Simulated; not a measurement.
# Mg2Sb2Ba, PBE: a self-consistent calculation at fixed positions

Program: an electronic-structure code (development build), plane waves with its own PAW datasets. The cell is a slab in vacuum. It was generated, and needn't be a real material.

## Input

Lengths are in Å, energies in eV and positions fractional. Keys for the starting density, mixing and convergence are left out.

```yaml
crystal:
  lattice:
    - [8.024533, 0.0, 0.0]
    - [-0.025012, -4.875135, 0.0]
    - [0.0, 0.0, 13.35924]
  atoms:
    - { symbol: Mg, position: [0.627136, 0.422881, 0.044552] }
    - { symbol: Mg, position: [0.384272, 0.931464, 0.157199] }
    - { symbol: Sb, position: [0.271472, 0.437809, 0.054804] }
    - { symbol: Sb, position: [0.74677, 0.918083, 0.155029] }
    - { symbol: Ba, position: [0.009454, 0.447525, 0.258506] }
kpoints:
  mp_grid: { grid: [3, 4, 1], shift: [0.5, 0.0, 0.0] }
magnetization:
  spin_polarized: false
scf:
  occupations: { method: fermi_dirac }
  lower_state_search: "off"
hamiltonian:
  pseudopotentials: { kind: paw }
  xc: pbe
basis:
  ecutwfc: 420
```

## Result

- Free energy: -22766.7213 eV per cell, -4553.3443 eV per atom (its zero depends on the PAW datasets)
- Energy extrapolated to zero smearing: -22766.7082 eV per cell
- Valence electrons: 60
- k-points at the start of the run: 7
- Spin: not polarised

Electrons near each atom are the smooth valence density's integral over a sphere (radii in Å: Mg 1.40, Sb 1.40, Ba 1.40). The spheres may overlap, only waves up to 11 Å⁻¹ are summed, and the values aren't ionic charges.

| Atom | Electrons |
|---|---|
| Mg 1 | 8.74 |
| Mg 2 | 8.80 |
| Sb 3 | 13.09 |
| Sb 4 | 13.12 |
| Ba 5 | 7.33 |

Long-wave Fourier components of the smooth valence density, as its integral over the cell times exp(-iG·r), in electrons:

| h k l | d, Å | Re | Im |
|---|---|---|---|
| 0 0 1 | 13.359 | 36.4 | -37.1 |
| 1 0 0 | 8.024 | -7.42 | 0.10 |
| 1 0 1 | 6.879 | -8.76 | -1.57 |
| 1 0 -1 | 6.879 | -15.0 | -2.87 |
| 0 0 2 | 6.680 | 1.69 | -33.5 |
| 1 0 2 | 5.134 | -8.37 | 4.57 |
| 1 0 -2 | 5.134 | -11.9 | -17.2 |
| 0 1 0 | 4.875 | -6.16 | -0.98 |
| 0 1 1 | 4.580 | -3.84 | -6.05 |
| 0 1 -1 | 4.580 | -10.2 | 0.82 |
| 0 0 3 | 4.453 | -7.28 | -14.2 |
| 1 -1 0 | 4.176 | 0.76 | 11.8 |
| 1 1 0 | 4.157 | -9.33 | 9.42 |
| 2 0 0 | 4.012 | -15.5 | 1.91 |

This state isn't known to be the ground state.
